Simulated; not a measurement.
# NdIn2, PBE: a self-consistent calculation at fixed positions

Program: an electronic-structure code (development build), plane waves with its own PAW datasets. The cell is a known structure type with other elements put in, at an estimated volume. It was generated, and needn't be a real material.

## Input

Lengths are in Å, energies in eV and positions fractional. Keys for the starting density, mixing and convergence are left out.

```yaml
crystal:
  lattice:
    - [2.46833553, 4.27528087, 0.0]
    - [-2.46833553, 4.27528087, 0.0]
    - [0.0, 0.0, 3.89737079]
  atoms:
    - { symbol: Nd, position: [0.0, 0.0, 0.0], spin: 3, spin_axis: [1.0, 0.0, 0.0] }
    - { symbol: In, position: [0.3333, 0.3334, 0.5] }
    - { symbol: In, position: [0.6666, 0.6667, 0.5] }
kpoints:
  mp_grid: { grid: [4, 4, 5], shift: [0.0, 0.0, 0.0] }
magnetization:
  noncollinear: true
  spin_orbit: false
  spin_spiral: { q: [0.339, 0.415, 0.123] }
scf:
  occupations: { method: fermi_dirac }
hamiltonian:
  pseudopotentials: { kind: paw }
  xc: pbe
basis:
  ecutwfc: 420
```

## Result

- Free energy: -18528.0811 eV per cell, -6176.0270 eV per atom (its zero depends on the PAW datasets)
- Energy extrapolated to zero smearing: -18527.9927 eV per cell
- Valence electrons: 40
- k-points at the start of the run: 42
- Spin: spinor wavefunctions

Electrons near each atom are the smooth valence density's integral over a sphere (radii in Å: Nd 1.40, In 1.40). The spheres may overlap, only waves up to 11 Å⁻¹ are summed, and the values aren't ionic charges. The spin moments are the program's own, under a smooth weight round each atom that overlaps its neighbours', so an atom can show some of a neighbour's spin and they needn't add up to the total. Each is in the spiral's frame at its atom.

| Atom | Electrons | Spin moment (x, y, z), μB |
|---|---|---|
| Nd 1 | 11.55 | 3.21, 0.00, 0.00 |
| In 2 | 11.55 | 0.00, 0.00, 0.00 |
| In 3 | 11.55 | 0.00, 0.00, 0.00 |

Long-wave Fourier components of the smooth valence density, as its integral over the cell times exp(-iG·r), in electrons:

| h k l | d, Å | Re | Im |
|---|---|---|---|
| 0 1 0 | 4.275 | -0.44 | 0.00 |
| 1 0 0 | 4.275 | -0.45 | 0.00 |
| 1 1 0 | 4.275 | -0.44 | 0.00 |
| 0 0 1 | 3.897 | -9.74 | 0.00 |
| 0 1 1 | 2.880 | 13.5 | 0.00 |
| 0 1 -1 | 2.880 | 13.5 | 0.00 |
| 1 0 1 | 2.880 | 13.5 | 0.00 |
| 1 0 -1 | 2.880 | 13.5 | 0.00 |
| 1 1 1 | 2.880 | 13.5 | 0.00 |
| 1 1 -1 | 2.880 | 13.5 | 0.00 |
| 1 -1 0 | 2.468 | 17.4 | 0.01 |
| 1 2 0 | 2.468 | 17.4 | 0.00 |
| 2 1 0 | 2.468 | 17.4 | 0.00 |
| 0 2 0 | 2.138 | -1.25 | 0.00 |

This state isn't known to be the ground state. An open f shell has many self-consistent states, and a run often ends in a higher one.
